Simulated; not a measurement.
# Tl12, a composed functional: a self-consistent calculation at fixed positions

Program: an electronic-structure code (development build), plane waves with its own PAW datasets. The cell is a slab in vacuum. It was generated, and needn't be a real material.

## Input

Lengths are in Å, energies in eV and positions fractional. Keys for the starting density, mixing and convergence are left out.

```yaml
crystal:
  lattice:
    - [4.512658, 0.0, 0.0]
    - [2.434198, 6.014387, 0.0]
    - [0.0, 0.0, 28.18473083]
  atoms:
    - { symbol: Tl, position: [0.103219, 0.792965, 0.30158174] }
    - { symbol: Tl, position: [0.90797, 0.065762, 0.44636297] }
    - { symbol: Tl, position: [0.777985, 0.320143, 0.59340018] }
    - { symbol: Tl, position: [0.789026, 0.442369, 0.40895872] }
    - { symbol: Tl, position: [0.597935, 0.717205, 0.54903723] }
    - { symbol: Tl, position: [0.440204, 0.976089, 0.69841827] }
    - { symbol: Tl, position: [0.255455, 0.392798, 0.3309311] }
    - { symbol: Tl, position: [0.133914, 0.690809, 0.46735036] }
    - { symbol: Tl, position: [0.926474, 0.925124, 0.61966851] }
    - { symbol: Tl, position: [0.495526, 0.904755, 0.38019426] }
    - { symbol: Tl, position: [0.329265, 0.158548, 0.52378978] }
    - { symbol: Tl, position: [0.155224, 0.392672, 0.66723299] }
kpoints:
  mp_grid: { grid: [4, 3, 1], shift: [0.5, 0.5, 0.0] }
magnetization:
  spin_polarized: false
scf:
  occupations: { method: fermi_dirac }
  lower_state_search: "off"
hamiltonian:
  pseudopotentials: { kind: paw }
  xc: { exchange: { rpw86: 0.16, slater: 0.84 }, correlation: pbesol }
efield:
  axis: 3
  dipole_correction: true
basis:
  ecutwfc: 420
```

## Result

- Free energy: -133710.4471 eV per cell, -11142.5373 eV per atom (its zero depends on the PAW datasets)
- Energy extrapolated to zero smearing: -133710.3465 eV per cell
- Valence electrons: 156
- k-points at the start of the run: 6
- Spin: not polarised

Electrons near each atom are the smooth valence density's integral over a sphere (radii in Å: Tl 1.40). The spheres may overlap, only waves up to 11 Å⁻¹ are summed, and the values aren't ionic charges.

| Atom | Electrons |
|---|---|
| Tl 1 | 11.30 |
| Tl 2 | 11.67 |
| Tl 3 | 11.51 |
| Tl 4 | 11.44 |
| Tl 5 | 11.36 |
| Tl 6 | 11.27 |
| Tl 7 | 11.33 |
| Tl 8 | 11.52 |
| Tl 9 | 11.40 |
| Tl 10 | 11.31 |
| Tl 11 | 11.31 |
| Tl 12 | 11.30 |

Long-wave Fourier components of the smooth valence density, as its integral over the cell times exp(-iG·r), in electrons:

| h k l | d, Å | Re | Im |
|---|---|---|---|
| 0 0 1 | 28.185 | -111 | -0.98 |
| 0 0 2 | 14.092 | 22.4 | 1.60 |
| 0 0 3 | 9.395 | 29.0 | -1.98 |
| 0 0 4 | 7.046 | -19.1 | 2.45 |
| 0 1 0 | 6.014 | 10.2 | 3.15 |
| 0 1 1 | 5.882 | 4.73 | 7.78 |
| 0 1 -1 | 5.882 | -17.5 | -9.23 |
| 0 0 5 | 5.637 | -7.15 | -2.83 |
| 0 1 2 | 5.532 | -8.61 | -7.35 |
| 0 1 -2 | 5.532 | 10.8 | 4.52 |
| 0 1 3 | 5.065 | -2.40 | -6.56 |
| 0 1 -3 | 5.065 | -1.73 | 0.85 |
| 0 0 6 | 4.697 | 6.83 | 2.45 |
| 0 1 4 | 4.574 | 11.1 | 16.6 |

This state isn't known to be the ground state.
